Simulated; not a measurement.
# IrBa, r2SCAN: a self-consistent calculation at fixed positions

Program: an electronic-structure code (development build), plane waves with its own PAW datasets. The cell is a known structure type with other elements put in, at an estimated volume. It was generated, and needn't be a real material.

## Input

Lengths are in Å, energies in eV and positions fractional. Keys for the starting density, mixing and convergence are left out.

```yaml
crystal:
  lattice:
    - [0.0, 2.93506876, 2.93506876]
    - [2.93506876, 0.0, 2.93506876]
    - [2.93506876, 2.93506876, 0.0]
  atoms:
    - { symbol: Ir, position: [0.0, 0.0, 0.0] }
    - { symbol: Ba, position: [0.5, 0.5, 0.5] }
kpoints:
  mp_grid: { grid: [5, 5, 5], shift: [0.0, 0.0, 0.0] }
magnetization:
  spin_polarized: false
scf:
  occupations: { method: fermi_dirac, width: 0.0952 }
  lower_state_search: "off"
hamiltonian:
  pseudopotentials: { kind: paw }
  xc: r2scan
basis:
  ecutwfc: 500
```

## Result

- Free energy: -17911.5585 eV per cell, -8955.7792 eV per atom (its zero depends on the PAW datasets)
- Energy extrapolated to zero smearing: -17911.5226 eV per cell
- Valence electrons: 27
- k-points at the start of the run: 10
- Spin: not polarised

Electrons near each atom are the smooth valence density's integral over a sphere (radii in Å: Ir 1.40, Ba 1.40). The spheres may overlap, only waves up to 11 Å⁻¹ are summed, and the values aren't ionic charges.

| Atom | Electrons |
|---|---|
| Ir 1 | 16.05 |
| Ba 2 | 7.59 |

Long-wave Fourier components of the smooth valence density, as its integral over the cell times exp(-iG·r), in electrons:

| h k l | d, Å | Re | Im |
|---|---|---|---|
| 0 0 1 | 3.389 | 7.03 | 0.00 |
| 0 1 0 | 3.389 | 7.03 | 0.00 |
| 1 0 0 | 3.389 | 7.03 | 0.00 |
| 1 1 1 | 3.389 | 7.03 | 0.00 |
| 0 1 1 | 2.935 | 13.1 | 0.00 |
| 1 0 1 | 2.935 | 13.1 | 0.00 |
| 1 1 0 | 2.935 | 13.1 | 0.00 |
| 0 1 -1 | 2.075 | 7.23 | 0.00 |
| 1 0 -1 | 2.075 | 7.23 | 0.00 |
| 1 1 2 | 2.075 | 7.23 | 0.00 |
| 1 2 1 | 2.075 | 7.23 | 0.00 |
| 1 -1 0 | 2.075 | 7.23 | 0.00 |
| 2 1 1 | 2.075 | 7.23 | 0.00 |
| 0 1 2 | 1.770 | 4.11 | 0.00 |

This state isn't known to be the ground state.
